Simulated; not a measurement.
# Cu2Tb4Ni4, PBE +U: a self-consistent calculation at fixed positions

Program: an electronic-structure code (development build), plane waves with its own PAW datasets. The cell is a known structure type with other elements put in, at an estimated volume. It was generated, and needn't be a real material.

## Input

Lengths are in Å, energies in eV and positions fractional. Keys for the starting density, mixing and convergence are left out.

```yaml
crystal:
  lattice:
    - [7.117003, 0.0, 0.0]
    - [0.0, 7.117003, 0.0]
    - [0.0, 0.0, 3.585893]
  atoms:
    - { symbol: Cu, position: [0.0, 0.0, 0.0] }
    - { symbol: Cu, position: [0.5, 0.5, 0.0] }
    - { symbol: Tb, position: [0.17621, 0.67621, 0.5] }
    - { symbol: Tb, position: [0.32379, 0.17621, 0.5] }
    - { symbol: Tb, position: [0.82379, 0.32379, 0.5] }
    - { symbol: Tb, position: [0.67621, 0.82379, 0.5] }
    - { symbol: Ni, position: [0.3815, 0.8815, 0.0] }
    - { symbol: Ni, position: [0.1185, 0.3815, 0.0] }
    - { symbol: Ni, position: [0.6185, 0.1185, 0.0] }
    - { symbol: Ni, position: [0.8815, 0.6185, 0.0] }
kpoints:
  mp_grid: { grid: [3, 3, 5], shift: [0.0, 0.0, 0.5] }
magnetization:
  spin_polarized: false
scf:
  occupations: { method: cold, width: 0.0206 }
hamiltonian:
  pseudopotentials: { kind: paw }
  xc: pbe
  hubbard:
    projectors: all-electron-ortho-atomic
    sites:
      - { species: Cu, l: d, u_eff: 3.26 }
      - { species: Ni, l: d, u_eff: 2.26 }
      - { species: Tb, l: f, u_eff: 6.87 }
basis:
  ecutwfc: 420
```

## Result

- Free energy: -76354.2202 eV per cell, -7635.4220 eV per atom (its zero depends on the PAW datasets)
- Energy extrapolated to zero smearing: -76354.2201 eV per cell
- Valence electrons: 186
- k-points at the start of the run: 23 (the crystal's symmetry wasn't imposed)
- Spin: not polarised

Electrons near each atom are the smooth valence density's integral over a sphere (radii in Å: Cu 1.40, Tb 1.40, Ni 1.38). The spheres may overlap, only waves up to 11 Å⁻¹ are summed, and the values aren't ionic charges.

| Atom | Electrons |
|---|---|
| Cu 1 | 18.36 |
| Cu 2 | 18.36 |
| Tb 3 | 16.85 |
| Tb 4 | 16.85 |
| Tb 5 | 16.85 |
| Tb 6 | 16.85 |
| Ni 7 | 17.78 |
| Ni 8 | 17.78 |
| Ni 9 | 17.78 |
| Ni 10 | 17.78 |

Eigenvalues of the Hubbard occupation matrices (for one spin):

- Cu 1 3d: 0.98 0.98 0.98 0.98 0.98
- Cu 2 3d: 0.98 0.98 0.98 0.98 0.98
- Tb 3 4f: 0.01 0.01 0.03 1.00 1.00 1.00 1.00
- Tb 4 4f: 0.01 0.01 0.03 1.00 1.00 1.00 1.00
- Tb 5 4f: 0.01 0.01 0.03 1.00 1.00 1.00 1.00
- Tb 6 4f: 0.01 0.01 0.03 1.00 1.00 1.00 1.00
- Ni 7 3d: 0.86 0.90 0.90 0.92 0.92
- Ni 8 3d: 0.86 0.90 0.90 0.92 0.92
- Ni 9 3d: 0.86 0.90 0.90 0.92 0.92
- Ni 10 3d: 0.86 0.90 0.90 0.92 0.92

Long-wave Fourier components of the smooth valence density, as its integral over the cell times exp(-iG·r), in electrons:

| h k l | d, Å | Re | Im |
|---|---|---|---|
| 1 1 0 | 5.032 | -13.1 | 0.00 |
| 1 -1 0 | 5.032 | -13.1 | 0.00 |
| 0 0 1 | 3.586 | 38.5 | 0.00 |
| 0 2 0 | 3.558 | 5.01 | 0.00 |
| 2 0 0 | 3.558 | 5.02 | 0.00 |
| 1 2 0 | 3.183 | 3.60 | 0.00 |
| 1 -2 0 | 3.183 | -3.60 | 0.00 |
| 2 1 0 | 3.183 | -3.59 | 0.00 |
| 2 -1 0 | 3.183 | 3.59 | 0.00 |
| 1 1 1 | 2.920 | 8.70 | 0.00 |
| 1 1 -1 | 2.920 | 8.70 | 0.00 |
| 1 -1 1 | 2.920 | 8.70 | 0.00 |
| 1 -1 -1 | 2.920 | 8.70 | 0.00 |
| 0 2 1 | 2.526 | 54.5 | 0.00 |

This state isn't known to be the ground state.
